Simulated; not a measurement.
# CaTiO3, r2SCAN with spin-orbit coupling: a self-consistent calculation at fixed positions

Program: an electronic-structure code (development build), plane waves with its own PAW datasets. The cell matches entry 1011210 of the Crystallography Open Database, at 1.033 times its volume per atom.

## Input

Lengths are in Å, energies in eV and positions fractional. Keys for the starting density, mixing and convergence are left out.

```yaml
crystal:
  lattice:
    - [2.679689, 2.712035, 0.0]
    - [2.679689, -2.712035, 0.0]
    - [0.0, 0.0, -3.817875]
  atoms:
    - { symbol: Ca, position: [0.5, 0.5, 0.0] }
    - { symbol: Ti, position: [0.0, 0.0, 0.5], spin: 1, spin_axis: [0.0, 0.0, -1.0] }
    - { symbol: O, position: [0.0, 0.0, 0.0] }
    - { symbol: O, position: [0.5, 0.0, 0.5] }
    - { symbol: O, position: [0.0, 0.5, 0.5] }
kpoints:
  mp_grid: { grid: [5, 5, 5], shift: [0.5, 0.5, 0.0] }
magnetization:
  noncollinear: true
  spin_orbit: true
scf:
  occupations: { method: fermi_dirac, width: 0.0231 }
hamiltonian:
  pseudopotentials: { kind: paw_fr }
  xc: r2scan
basis:
  ecutwfc: 500
```

## Result

- Free energy: -6039.4353 eV per cell, -1207.8871 eV per atom (its zero depends on the PAW datasets)
- Energy extrapolated to zero smearing: -6039.4353 eV per cell
- Valence electrons: 40
- k-points at the start of the run: 27
- Spin: spinor wavefunctions, with every site's spin moment under 0.01 μB

Electrons near each atom are the smooth valence density's integral over a sphere (radii in Å: Ca 1.40, Ti 1.40, O 0.95). The spheres may overlap, only waves up to 11 Å⁻¹ are summed, and the values aren't ionic charges.

| Atom | Electrons |
|---|---|
| Ca 1 | 8.35 |
| Ti 2 | 12.48 |
| O 3 | 5.81 |
| O 4 | 5.81 |
| O 5 | 5.81 |

Long-wave Fourier components of the smooth valence density, as the integral over the cell of the density times exp(-iG·r), in electrons:

| h k l | d, Å | Re | Im |
|---|---|---|---|
| 0 0 1 | 3.818 | -6.88 | 0.00 |
| 0 1 0 | 3.812 | 6.88 | 0.00 |
| 1 0 0 | 3.812 | 6.88 | 0.00 |
| 1 -1 0 | 2.712 | 7.43 | 0.00 |
| 0 1 1 | 2.698 | -7.40 | 0.00 |
| 0 1 -1 | 2.698 | -7.40 | 0.00 |
| 1 0 1 | 2.698 | -7.40 | 0.00 |
| 1 0 -1 | 2.698 | -7.40 | 0.00 |
| 1 1 0 | 2.680 | 7.35 | 0.00 |
| 1 -1 1 | 2.211 | 9.20 | 0.00 |
| 1 -1 -1 | 2.211 | 9.20 | 0.00 |
| 1 1 1 | 2.193 | 9.10 | 0.00 |
| 1 1 -1 | 2.193 | 9.10 | 0.00 |
| 0 0 2 | 1.909 | 16.4 | 0.00 |

This state isn't known to be the ground state.
